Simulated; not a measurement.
# Ru2Sn8Mg2, r2SCAN: a self-consistent calculation at fixed positions

Program: an electronic-structure code (development build), plane waves with its own PAW datasets. The cell is a slab in vacuum. It was generated, and needn't be a real material.

## Input

Lengths are in Å, energies in eV and positions fractional. Keys for the starting density, mixing and convergence are left out.

```yaml
crystal:
  lattice:
    - [6.680283, 0.0, 0.0]
    - [-3.41233, 11.342069, 0.0]
    - [0.0, 0.0, 19.70107676]
  atoms:
    - { symbol: Ru, position: [0.778891, 0.19815, 0.43540486] }
    - { symbol: Ru, position: [0.395069, 0.449563, 0.51547435] }
    - { symbol: Sn, position: [0.00862, 0.330989, 0.54567586] }
    - { symbol: Sn, position: [0.405839, 0.21004, 0.51097537] }
    - { symbol: Sn, position: [0.516069, 0.980932, 0.4314485] }
    - { symbol: Sn, position: [0.044593, 0.073168, 0.46765682] }
    - { symbol: Sn, position: [0.112825, 0.597018, 0.48819924] }
    - { symbol: Sn, position: [0.655878, 0.679456, 0.52251192] }
    - { symbol: Sn, position: [0.737383, 0.433717, 0.4471602] }
    - { symbol: Sn, position: [0.445153, 0.838562, 0.5685515] }
    - { symbol: Mg, position: [0.074378, 0.807092, 0.47493055] }
    - { symbol: Mg, position: [0.756276, 0.09273, 0.56741965] }
kpoints:
  mp_grid: { grid: [3, 2, 1], shift: [0.0, 0.0, 0.0] }
magnetization:
  spin_polarized: false
scf:
  occupations: { method: gaussian, width: 0.1588 }
  lower_state_search: "off"
hamiltonian:
  pseudopotentials: { kind: paw }
  xc: r2scan
efield:
  axis: 3
  dipole_correction: true
basis:
  ecutwfc: 500
```

## Result

- Free energy: -63934.0770 eV per cell, -5327.8397 eV per atom (its zero depends on the PAW datasets)
- Energy extrapolated to zero smearing: -63934.0108 eV per cell
- Valence electrons: 164
- k-points at the start of the run: 4
- Spin: not polarised

Electrons near each atom are the smooth valence density's integral over a sphere (radii in Å: Ru 1.40, Sn 1.40, Mg 1.40). The spheres may overlap, only waves up to 11 Å⁻¹ are summed, and the values aren't ionic charges.

| Atom | Electrons |
|---|---|
| Ru 1 | 14.97 |
| Ru 2 | 14.94 |
| Sn 3 | 12.21 |
| Sn 4 | 12.23 |
| Sn 5 | 12.13 |
| Sn 6 | 12.30 |
| Sn 7 | 12.21 |
| Sn 8 | 12.16 |
| Sn 9 | 12.22 |
| Sn 10 | 12.17 |
| Mg 11 | 8.86 |
| Mg 12 | 8.81 |

Long-wave Fourier components of the smooth valence density, as the integral over the cell of the density times exp(-iG·r), in electrons:

| h k l | d, Å | Re | Im |
|---|---|---|---|
| 0 0 1 | 19.701 | -155 | -3.69 |
| 0 1 0 | 11.342 | 1.82 | -19.0 |
| 0 0 2 | 9.851 | 130 | 6.52 |
| 0 1 1 | 9.829 | -5.35 | 14.4 |
| 0 1 -1 | 9.829 | 5.97 | 20.8 |
| 0 1 2 | 7.437 | 3.67 | -7.63 |
| 0 1 -2 | 7.437 | -15.5 | -19.7 |
| 0 0 3 | 6.567 | -95.8 | -7.90 |
| 1 -1 0 | 6.419 | -19.3 | 13.9 |
| 1 0 0 | 6.397 | -8.75 | 10.6 |
| 1 -1 1 | 6.103 | 5.86 | -6.17 |
| 1 -1 -1 | 6.103 | 25.6 | -17.4 |
| 1 0 1 | 6.084 | 13.5 | -12.2 |
| 1 0 -1 | 6.084 | 1.23 | -4.56 |

This state isn't known to be the ground state.
